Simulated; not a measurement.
# Al4Sr, r2SCAN: a self-consistent calculation at fixed positions

Program: an electronic-structure code (development build), plane waves with its own PAW datasets. The cell matches entry 3000260 of the Crystallography Open Database, at 1.038 times its volume per atom.

## Input

Lengths are in Å, energies in eV and positions fractional. Keys for the starting density, mixing and convergence are left out.

```yaml
crystal:
  lattice:
    - [0.0, 4.497536, 0.0]
    - [4.497536, 0.0, 0.0]
    - [2.248768, 2.248768, -5.610581]
  atoms:
    - { symbol: Al, position: [0.75, 0.25, 0.5] }
    - { symbol: Al, position: [0.25, 0.75, 0.5] }
    - { symbol: Al, position: [0.39572, 0.39572, 0.20856] }
    - { symbol: Al, position: [0.60428, 0.60428, 0.79144] }
    - { symbol: Sr, position: [0.0, 0.0, 0.0] }
kpoints:
  mp_grid: { grid: [4, 4, 3], shift: [0.0, 0.0, 0.5] }
magnetization:
  spin_polarized: false
scf:
  occupations: { method: fermi_dirac }
  lower_state_search: "off"
hamiltonian:
  pseudopotentials: { kind: paw }
  xc: r2scan
basis:
  ecutwfc: 500
```

## Result

- Free energy: -5717.7358 eV per cell, -1143.5472 eV per atom (its zero depends on the PAW datasets)
- Energy extrapolated to zero smearing: -5717.7155 eV per cell
- Valence electrons: 22
- k-points at the start of the run: 17
- Spin: not polarised

Electrons near each atom are the smooth valence density's integral over a sphere (radii in Å: Al 1.40, Sr 1.40). The spheres may overlap, only waves up to 11 Å⁻¹ are summed, and the values aren't ionic charges.

| Atom | Electrons |
|---|---|
| Al 1 | 1.94 |
| Al 2 | 1.94 |
| Al 3 | 2.18 |
| Al 4 | 2.18 |
| Sr 5 | 8.05 |

Long-wave Fourier components of the smooth valence density, as its integral over the cell times exp(-iG·r), in electrons:

| h k l | d, Å | Re | Im |
|---|---|---|---|
| 0 0 1 | 5.611 | 4.79 | 0.00 |
| 0 1 0 | 4.175 | 4.20 | 0.00 |
| 0 1 1 | 4.175 | 4.20 | 0.00 |
| 1 0 0 | 4.175 | 4.20 | 0.00 |
| 1 0 1 | 4.175 | 4.20 | 0.00 |
| 1 1 1 | 3.180 | 4.90 | 0.00 |
| 1 -1 0 | 3.180 | 4.89 | 0.00 |
| 0 1 2 | 2.876 | 4.70 | 0.00 |
| 0 1 -1 | 2.876 | 4.70 | 0.00 |
| 1 0 2 | 2.876 | 4.70 | 0.00 |
| 1 0 -1 | 2.876 | 4.70 | 0.00 |
| 0 0 2 | 2.805 | 4.21 | 0.00 |
| 1 1 0 | 2.767 | 4.93 | 0.00 |
| 1 1 2 | 2.767 | 4.93 | 0.00 |

This state isn't known to be the ground state.
